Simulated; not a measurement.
# Ag8Tl4, RPBE: a self-consistent calculation at fixed positions

Program: an electronic-structure code (development build), plane waves with its own PAW datasets. The cell is a known structure type with other elements put in, then strained and with its atoms displaced. It was generated, and needn't be a real material.

## Input

Lengths are in Å, energies in eV and positions fractional. Keys for the starting density, mixing and convergence are left out.

```yaml
crystal:
  lattice:
    - [3.015532, 5.238106, -0.007336]
    - [-3.027948, 5.245274, -0.006964]
    - [-0.000602, -0.013388, 9.786842]
  atoms:
    - { symbol: Ag, position: [0.846241, 0.779749, 0.257267] }
    - { symbol: Ag, position: [0.125436, 0.664542, 0.753069] }
    - { symbol: Ag, position: [0.305194, 0.831418, 0.244726] }
    - { symbol: Ag, position: [0.166053, 0.180772, 0.74198] }
    - { symbol: Ag, position: [0.858158, 0.327938, 0.253649] }
    - { symbol: Ag, position: [0.631229, 0.194264, 0.757582] }
    - { symbol: Tl, position: [0.375836, 0.300285, 0.059259] }
    - { symbol: Tl, position: [0.66989, 0.647127, 0.550592] }
    - { symbol: Tl, position: [0.333196, 0.319335, 0.440659] }
    - { symbol: Tl, position: [0.653172, 0.638887, 0.950369] }
    - { symbol: Ag, position: [0.998272, 0.996766, 0.013411] }
    - { symbol: Ag, position: [0.955601, 0.006585, 0.508063] }
kpoints:
  mp_grid: { grid: [4, 4, 2], shift: [0.0, 0.0, 0.5] }
magnetization:
  spin_polarized: false
scf:
  occupations: { method: gaussian, width: 0.0301 }
  lower_state_search: "off"
hamiltonian:
  pseudopotentials: { kind: paw }
  xc: rpbe
basis:
  ecutwfc: 420
```

## Result

- Free energy: -106623.2517 eV per cell, -8885.2710 eV per atom (its zero depends on the PAW datasets)
- Energy extrapolated to zero smearing: -106623.2486 eV per cell
- Valence electrons: 204
- k-points at the start of the run: 16
- Spin: not polarised

Electrons near each atom are the smooth valence density's integral over a sphere (radii in Å: Ag 1.40, Tl 1.40). The spheres may overlap, only waves up to 11 Å⁻¹ are summed, and the values aren't ionic charges.

| Atom | Electrons |
|---|---|
| Ag 1 | 17.94 |
| Ag 2 | 17.91 |
| Ag 3 | 17.93 |
| Ag 4 | 17.92 |
| Ag 5 | 17.96 |
| Ag 6 | 17.92 |
| Tl 7 | 11.16 |
| Tl 8 | 11.16 |
| Tl 9 | 11.16 |
| Tl 10 | 11.16 |
| Ag 11 | 17.92 |
| Ag 12 | 17.91 |

Long-wave Fourier components of the smooth valence density, as its integral over the cell times exp(-iG·r), in electrons:

| h k l | d, Å | Re | Im |
|---|---|---|---|
| 0 0 1 | 9.787 | -0.36 | -1.93 |
| 1 1 0 | 5.242 | 22.8 | 3.87 |
| 0 1 0 | 5.241 | 20.1 | -3.60 |
| 1 0 0 | 5.230 | 31.8 | 3.06 |
| 0 0 2 | 4.893 | -33.8 | -2.76 |
| 1 1 -1 | 4.626 | 24.7 | 0.26 |
| 0 1 -1 | 4.623 | -19.1 | 1.57 |
| 0 1 1 | 4.618 | 20.4 | -0.29 |
| 1 0 -1 | 4.616 | -16.5 | 1.09 |
| 1 1 1 | 4.615 | -15.7 | -4.26 |
| 1 0 1 | 4.610 | 9.19 | -8.19 |
| 1 1 -2 | 3.582 | 13.3 | 4.08 |
| 0 1 -2 | 3.579 | 9.43 | 4.55 |
| 1 0 -2 | 3.576 | -3.71 | 11.1 |

This state isn't known to be the ground state.
